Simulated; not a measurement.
# SiCaO4Li2, PBE: a self-consistent calculation at fixed positions

Program: an electronic-structure code (development build), plane waves with its own PAW datasets. The cell is disordered. It was generated, and needn't be a real material.

## Input

Lengths are in Å, energies in eV and positions fractional. Keys for the starting density, mixing and convergence are left out.

```yaml
crystal:
  lattice:
    - [4.080616, 0.409449, 0.011062]
    - [-0.247593, 5.159162, 0.155706]
    - [-0.280115, 0.062937, 4.158823]
  atoms:
    - { symbol: Si, position: [0.311437, 0.699811, 0.190535] }
    - { symbol: Ca, position: [0.310186, 0.169444, 0.439791] }
    - { symbol: O, position: [0.651517, 0.546304, 0.513648] }
    - { symbol: O, position: [0.131709, 0.646366, 0.744223] }
    - { symbol: O, position: [0.937658, 0.825124, 0.431517] }
    - { symbol: O, position: [0.359576, 0.393527, 0.928655] }
    - { symbol: Li, position: [0.768786, 0.873198, 0.946955] }
    - { symbol: Li, position: [0.862615, 0.345708, 0.931303] }
kpoints:
  mp_grid: { grid: [5, 4, 4], shift: [0.0, 0.5, 0.0] }
magnetization:
  spin_polarized: false
scf:
  occupations: { method: fermi_dirac }
  lower_state_search: "off"
hamiltonian:
  pseudopotentials: { kind: paw }
  xc: pbe
basis:
  ecutwfc: 420
```

## Result

- Free energy: -5126.2447 eV per cell, -640.7806 eV per atom (its zero depends on the PAW datasets)
- Energy extrapolated to zero smearing: -5126.2231 eV per cell
- Valence electrons: 44
- k-points at the start of the run: 40
- Spin: not polarised

Electrons near each atom are the smooth valence density's integral over a sphere (radii in Å: Si 1.40, Ca 1.40, O 0.95, Li 1.40). The spheres may overlap, only waves up to 11 Å⁻¹ are summed, and the values aren't ionic charges.

| Atom | Electrons |
|---|---|
| Si 1 | 3.88 |
| Ca 2 | 8.64 |
| O 3 | 5.57 |
| O 4 | 5.60 |
| O 5 | 5.61 |
| O 6 | 5.65 |
| Li 7 | 3.10 |
| Li 8 | 3.20 |

Long-wave Fourier components of the smooth valence density, as the integral over the cell of the density times exp(-iG·r), in electrons:

| h k l | d, Å | Re | Im |
|---|---|---|---|
| 0 1 0 | 5.154 | -7.00 | 2.68 |
| 0 0 1 | 4.155 | -7.16 | 2.71 |
| 1 0 0 | 4.087 | 0.01 | -6.02 |
| 0 1 1 | 3.320 | -4.49 | -9.18 |
| 1 1 0 | 3.292 | -2.73 | 7.89 |
| 0 1 -1 | 3.156 | -1.61 | 3.96 |
| 1 -1 0 | 3.119 | 9.56 | -7.87 |
| 1 0 -1 | 3.014 | -1.87 | -2.28 |
| 1 0 1 | 2.823 | 0.49 | 0.85 |
| 1 1 -1 | 2.605 | 6.07 | 2.09 |
| 1 -1 -1 | 2.598 | -3.40 | 14.6 |
| 0 2 0 | 2.577 | -2.76 | 0.37 |
| 1 1 1 | 2.556 | -1.25 | 5.65 |
| 1 -1 1 | 2.403 | -7.54 | 5.45 |

This state isn't known to be the ground state.
